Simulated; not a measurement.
# CsZn3BrAs3, PBE: a self-consistent calculation at fixed positions

Program: an electronic-structure code (development build), plane waves with its own PAW datasets. The cell is a crystal's, with a point defect. It was generated, and needn't be a real material.

## Input

Lengths are in Å, energies in eV and positions fractional. Keys for the starting density, mixing and convergence are left out.

```yaml
crystal:
  lattice:
    - [4.280996, -0.004963, -0.01082]
    - [-0.004963, 4.291495, -0.00628]
    - [-0.027372, -0.015886, 10.988811]
  atoms:
    - { symbol: Cs, position: [0.021436, 0.996877, 0.49724] }
    - { symbol: Zn, position: [0.005206, 0.473236, 0.149825] }
    - { symbol: Br, position: [0.49584, 0.003355, 0.155426] }
    - { symbol: Zn, position: [0.977803, 0.51764, 0.84219] }
    - { symbol: Zn, position: [0.476204, 0.988996, 0.844584] }
    - { symbol: As, position: [0.490047, 0.497779, 0.27768] }
    - { symbol: As, position: [0.483099, 0.492792, 0.714411] }
    - { symbol: As, position: [0.992102, 0.021629, 0.004603] }
kpoints:
  mp_grid: { grid: [4, 4, 2], shift: [0.5, 0.5, 0.0] }
magnetization:
  spin_polarized: false
scf:
  occupations: { method: fermi_dirac }
  lower_state_search: "off"
hamiltonian:
  pseudopotentials: { kind: paw }
  xc: pbe
basis:
  ecutwfc: 420
```

## Result

- Free energy: -32978.9278 eV per cell, -4122.3660 eV per atom (its zero depends on the PAW datasets)
- Energy extrapolated to zero smearing: -32978.8791 eV per cell
- Valence electrons: 97
- k-points at the start of the run: 16
- Spin: not polarised

Electrons near each atom are the smooth valence density's integral over a sphere (radii in Å: Cs 1.40, Zn 1.40, Br 1.40, As 1.40). The spheres may overlap, only waves up to 11 Å⁻¹ are summed, and the values aren't ionic charges.

| Atom | Electrons |
|---|---|
| Cs 1 | 6.68 |
| Zn 2 | 11.25 |
| Br 3 | 6.20 |
| Zn 4 | 11.12 |
| Zn 5 | 11.16 |
| As 6 | 14.05 |
| As 7 | 14.08 |
| As 8 | 14.04 |

Long-wave Fourier components of the smooth valence density, as its integral over the cell times exp(-iG·r), in electrons:

| h k l | d, Å | Re | Im |
|---|---|---|---|
| 0 0 1 | 10.989 | 24.0 | 3.91 |
| 0 0 2 | 5.494 | -18.4 | 2.71 |
| 0 1 0 | 4.292 | -12.5 | -2.24 |
| 1 0 0 | 4.281 | -1.69 | -2.66 |
| 0 1 -1 | 4.001 | 11.1 | -5.43 |
| 1 0 -1 | 3.996 | 14.8 | 5.95 |
| 0 1 1 | 3.994 | 6.14 | 2.24 |
| 1 0 1 | 3.982 | 15.2 | -3.36 |
| 0 0 3 | 3.663 | -10.9 | -0.42 |
| 0 1 -2 | 3.387 | 39.2 | -6.85 |
| 1 0 -2 | 3.385 | 33.0 | 6.80 |
| 0 1 2 | 3.377 | 32.8 | 4.94 |
| 1 0 2 | 3.369 | 31.9 | -3.15 |
| 1 -1 0 | 3.034 | 5.47 | 1.29 |

This state isn't known to be the ground state.
